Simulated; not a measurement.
# Au3Br12Cs4, a composed functional: a self-consistent calculation at fixed positions

Program: an electronic-structure code (development build), plane waves with its own PAW datasets. The cell is a crystal's, with a point defect. It was generated, and needn't be a real material.

## Input

Lengths are in Å, energies in eV and positions fractional. Keys for the starting density, mixing and convergence are left out.

```yaml
crystal:
  lattice:
    - [-4.1253, 3.893602, 5.958217]
    - [8.128411, -0.080768, -0.028422]
    - [3.963764, 11.564295, -5.989112]
  atoms:
    - { symbol: Au, position: [0.493439, 0.001243, 0.495572] }
    - { symbol: Au, position: [0.260023, 0.513854, 0.248372] }
    - { symbol: Au, position: [0.737268, 0.499227, 0.747271] }
    - { symbol: Br, position: [0.111946, 0.226014, 0.110684] }
    - { symbol: Br, position: [0.602984, 0.211324, 0.611756] }
    - { symbol: Br, position: [0.107502, 0.773251, 0.111345] }
    - { symbol: Br, position: [0.604896, 0.773758, 0.611629] }
    - { symbol: Br, position: [0.389941, 0.781208, 0.38836] }
    - { symbol: Br, position: [0.888129, 0.771404, 0.887609] }
    - { symbol: Br, position: [0.387425, 0.237145, 0.381058] }
    - { symbol: Br, position: [0.891709, 0.227, 0.88575] }
    - { symbol: Br, position: [0.062832, 0.706035, 0.641813] }
    - { symbol: Br, position: [0.571101, 0.718222, 0.147376] }
    - { symbol: Br, position: [0.439179, 0.296604, 0.854346] }
    - { symbol: Br, position: [0.930261, 0.294255, 0.355658] }
    - { symbol: Cs, position: [0.123573, 0.242244, 0.629722] }
    - { symbol: Cs, position: [0.629974, 0.251728, 0.125861] }
    - { symbol: Cs, position: [0.365589, 0.745764, 0.874168] }
    - { symbol: Cs, position: [0.872606, 0.751692, 0.382603] }
kpoints:
  mp_grid: { grid: [3, 3, 2], shift: [0.0, 0.0, 0.0] }
magnetization:
  spin_polarized: false
scf:
  occupations: { method: fermi_dirac, width: 0.0377 }
  lower_state_search: "off"
hamiltonian:
  pseudopotentials: { kind: paw }
  xc: { exchange: r2scan, correlation: pbesol }
basis:
  ecutwfc: 500
```

## Result

- Free energy: -95923.1386 eV per cell, -5048.5862 eV per atom (its zero depends on the PAW datasets)
- Energy extrapolated to zero smearing: -95923.1141 eV per cell
- Valence electrons: 177
- k-points at the start of the run: 10
- Spin: not polarised

Electrons near each atom are the smooth valence density's integral over a sphere (radii in Å: Au 1.40, Br 1.40, Cs 1.40). The spheres may overlap, only waves up to 11 Å⁻¹ are summed, and the values aren't ionic charges.

| Atom | Electrons |
|---|---|
| Au 1 | 17.81 |
| Au 2 | 17.60 |
| Au 3 | 17.64 |
| Br 4 | 5.92 |
| Br 5 | 6.12 |
| Br 6 | 5.93 |
| Br 7 | 6.06 |
| Br 8 | 6.15 |
| Br 9 | 5.93 |
| Br 10 | 6.06 |
| Br 11 | 5.93 |
| Br 12 | 6.09 |
| Br 13 | 6.10 |
| Br 14 | 6.13 |
| Br 15 | 6.07 |
| Cs 16 | 6.67 |
| Cs 17 | 6.67 |
| Cs 18 | 6.67 |
| Cs 19 | 6.67 |

Long-wave Fourier components of the smooth valence density, as its integral over the cell times exp(-iG·r), in electrons:

| h k l | d, Å | Re | Im |
|---|---|---|---|
| 0 0 1 | 12.987 | -18.6 | -0.25 |
| 1 0 0 | 7.048 | -19.1 | -0.54 |
| 1 -1 0 | 6.948 | -16.4 | -0.70 |
| 0 1 1 | 6.818 | -16.2 | -0.88 |
| 1 -1 -1 | 6.734 | -15.5 | -0.92 |
| 0 1 0 | 6.690 | -15.6 | 1.40 |
| 0 0 2 | 6.493 | -15.5 | 0.11 |
| 1 0 1 | 6.470 | -13.6 | 0.62 |
| 1 0 -1 | 5.952 | 48.9 | -0.54 |
| 1 -1 1 | 5.658 | 46.6 | 3.21 |
| 0 1 2 | 5.544 | 46.8 | 0.38 |
| 0 1 -1 | 5.343 | -17.6 | 0.05 |
| 1 -1 -2 | 5.326 | -16.8 | -0.72 |
| 1 0 2 | 5.031 | -12.4 | -0.95 |

This state isn't known to be the ground state.
